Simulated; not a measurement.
# Cr6Ga2, a composed functional +U: a self-consistent calculation at fixed positions

Program: an electronic-structure code (development build), plane waves with its own PAW datasets. The cell is strained, with displaced atoms. It was generated, and needn't be a real material.

## Input

Lengths are in Å, energies in eV and positions fractional. Keys for the starting density, mixing and convergence are left out.

```yaml
crystal:
  lattice:
    - [4.789446, 0.02218, 0.004057]
    - [0.02218, 4.754223, -0.0131]
    - [0.004057, -0.0131, 4.778105]
  atoms:
    - { symbol: Cr, position: [0.241888, 0.987115, 0.498916] }
    - { symbol: Cr, position: [0.499077, 0.753398, 1.5e-05] }
    - { symbol: Cr, position: [0.74131, 0.99826, 0.509214] }
    - { symbol: Cr, position: [0.513923, 0.250001, 0.011383] }
    - { symbol: Cr, position: [0.999455, 0.489567, 0.736234] }
    - { symbol: Cr, position: [0.01368, 0.503795, 0.248546] }
    - { symbol: Ga, position: [0.999678, 0.002636, 0.98102] }
    - { symbol: Ga, position: [0.496283, 0.531951, 0.498249] }
kpoints:
  mp_grid: { grid: [4, 4, 4], shift: [0.0, 0.5, 0.0] }
magnetization:
  spin_polarized: false
scf:
  occupations: { method: fermi_dirac, width: 0.092 }
  lower_state_search: "off"
hamiltonian:
  pseudopotentials: { kind: paw }
  xc: { exchange: rpbe, correlation: pbe }
  hubbard: { projectors: atomic, sites: [{ species: Cr, l: d, u_eff: 5.12 }] }
basis:
  ecutwfc: 420
```

## Result

- Free energy: -27835.4136 eV per cell, -3479.4267 eV per atom (its zero depends on the PAW datasets)
- Energy extrapolated to zero smearing: -27835.3477 eV per cell
- Valence electrons: 110
- k-points at the start of the run: 32
- Spin: not polarised

Electrons near each atom are the smooth valence density's integral over a sphere (radii in Å: Cr 1.40, Ga 1.40). The spheres may overlap, only waves up to 11 Å⁻¹ are summed, and the values aren't ionic charges.

| Atom | Electrons |
|---|---|
| Cr 1 | 13.60 |
| Cr 2 | 13.62 |
| Cr 3 | 13.59 |
| Cr 4 | 13.53 |
| Cr 5 | 13.61 |
| Cr 6 | 13.58 |
| Ga 7 | 12.45 |
| Ga 8 | 12.49 |

Eigenvalues of the Hubbard occupation matrices (for one spin):

- Cr 1 3d: 0.29 0.34 0.79 0.81 0.85
- Cr 2 3d: 0.27 0.38 0.76 0.83 0.85
- Cr 3 3d: 0.26 0.37 0.78 0.82 0.84
- Cr 4 3d: 0.32 0.35 0.76 0.81 0.86
- Cr 5 3d: 0.27 0.37 0.79 0.81 0.85
- Cr 6 3d: 0.29 0.37 0.79 0.80 0.85

Long-wave Fourier components of the smooth valence density, as its integral over the cell times exp(-iG·r), in electrons:

| h k l | d, Å | Re | Im |
|---|---|---|---|
| 1 0 0 | 4.789 | -0.03 | -0.25 |
| 0 0 1 | 4.778 | -1.01 | 0.91 |
| 0 1 0 | 4.754 | 0.45 | 2.62 |
| 1 1 0 | 3.390 | 0.41 | -1.43 |
| 1 0 1 | 3.385 | -3.24 | 3.06 |
| 1 0 -1 | 3.380 | -0.20 | -0.89 |
| 0 1 -1 | 3.379 | -0.34 | -4.83 |
| 0 1 1 | 3.361 | 0.09 | -1.11 |
| 1 -1 0 | 3.358 | -3.07 | 3.65 |
| 1 1 -1 | 2.768 | -0.84 | 0.52 |
| 1 1 1 | 2.761 | 2.49 | 2.24 |
| 1 -1 1 | 2.754 | -0.72 | -0.74 |
| 1 -1 -1 | 2.741 | 1.68 | -2.78 |
| 2 0 0 | 2.395 | 31.4 | -3.86 |

A later search on this cell and these settings reached a state 2.3 meV per atom lower, so the state above isn't the ground state.
